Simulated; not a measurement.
# TiBiNiBe2N, PBE +U: a self-consistent calculation at fixed positions

Program: an electronic-structure code (development build), plane waves with its own PAW datasets. The cell is a stack of two films. It was generated, and needn't be a real material.

## Input

Lengths are in Å, energies in eV and positions fractional. Keys for the starting density, mixing and convergence are left out.

```yaml
crystal:
  lattice:
    - [3.862585, -0.002321, -0.004543]
    - [1.929282, 3.247565, 0.00302]
    - [-0.008504, 0.011439, 7.137581]
  atoms:
    - { symbol: Ti, position: [0.150054, 0.796733, 0.33945] }
    - { symbol: Bi, position: [0.5047, 0.110661, 0.503137] }
    - { symbol: Ni, position: [0.878524, 0.452582, 0.175916] }
    - { symbol: Be, position: [0.956127, 0.691303, 0.726556] }
    - { symbol: Be, position: [0.631695, 0.360221, 0.871921] }
    - { symbol: "N", position: [0.941615, 0.695648, 0.937571] }
kpoints:
  mp_grid: { grid: [5, 6, 3], shift: [0.0, 0.5, 0.0] }
magnetization:
  spin_polarized: true
  magnetic_field: -47.71
scf:
  occupations: { method: methfessel_paxton, width: 0.2905 }
hamiltonian:
  pseudopotentials: { kind: paw }
  xc: pbe
  hubbard:
    projectors: all-electron-ortho-atomic
    sites:
      - { species: Ni, l: d, u_eff: 1.09 }
      - { species: Ti, l: d, u_eff: 1.06 }
basis:
  ecutwfc: 420
```

## Result

- Free energy: -21299.6533 eV per cell, -3549.9422 eV per atom (its zero depends on the PAW datasets)
- Energy extrapolated to zero smearing: -21299.6528 eV per cell
- Valence electrons: 54
- k-points at the start of the run: 45
- Spin: collinear, with every site's spin moment under 0.01 μB

Electrons near each atom are the smooth valence density's integral over a sphere (radii in Å: Ti 1.40, Bi 1.40, Ni 1.38, Be 1.31, N 1.02). The spheres may overlap, only waves up to 11 Å⁻¹ are summed, and the values aren't ionic charges.

| Atom | Electrons |
|---|---|
| Ti 1 | 11.37 |
| Bi 2 | 13.40 |
| Ni 3 | 17.79 |
| Be 4 | 3.01 |
| Be 5 | 1.46 |
| N 6 | 4.77 |

Long-wave Fourier components of the smooth valence density, as its integral over the cell times exp(-iG·r), in electrons:

| h k l | d, Å | Re | Im |
|---|---|---|---|
| 0 0 1 | 7.138 | -6.10 | -19.6 |
| 0 0 2 | 3.569 | -1.11 | -1.39 |
| 1 0 0 | 3.322 | 9.86 | 5.74 |
| 1 1 0 | 3.318 | -8.34 | -0.66 |
| 0 1 0 | 3.249 | -6.46 | 1.36 |
| 1 0 -1 | 3.016 | 10.1 | 19.6 |
| 1 1 -1 | 3.010 | 7.76 | -8.62 |
| 1 1 1 | 3.009 | -12.7 | -10.4 |
| 1 0 1 | 3.007 | 15.3 | -2.59 |
| 0 1 1 | 2.960 | -13.2 | 11.3 |
| 0 1 -1 | 2.953 | -14.8 | -6.99 |
| 1 0 -2 | 2.436 | -21.6 | -0.36 |
| 1 1 -2 | 2.431 | 7.01 | 1.75 |
| 1 1 2 | 2.430 | -16.0 | 19.7 |

This state isn't known to be the ground state.
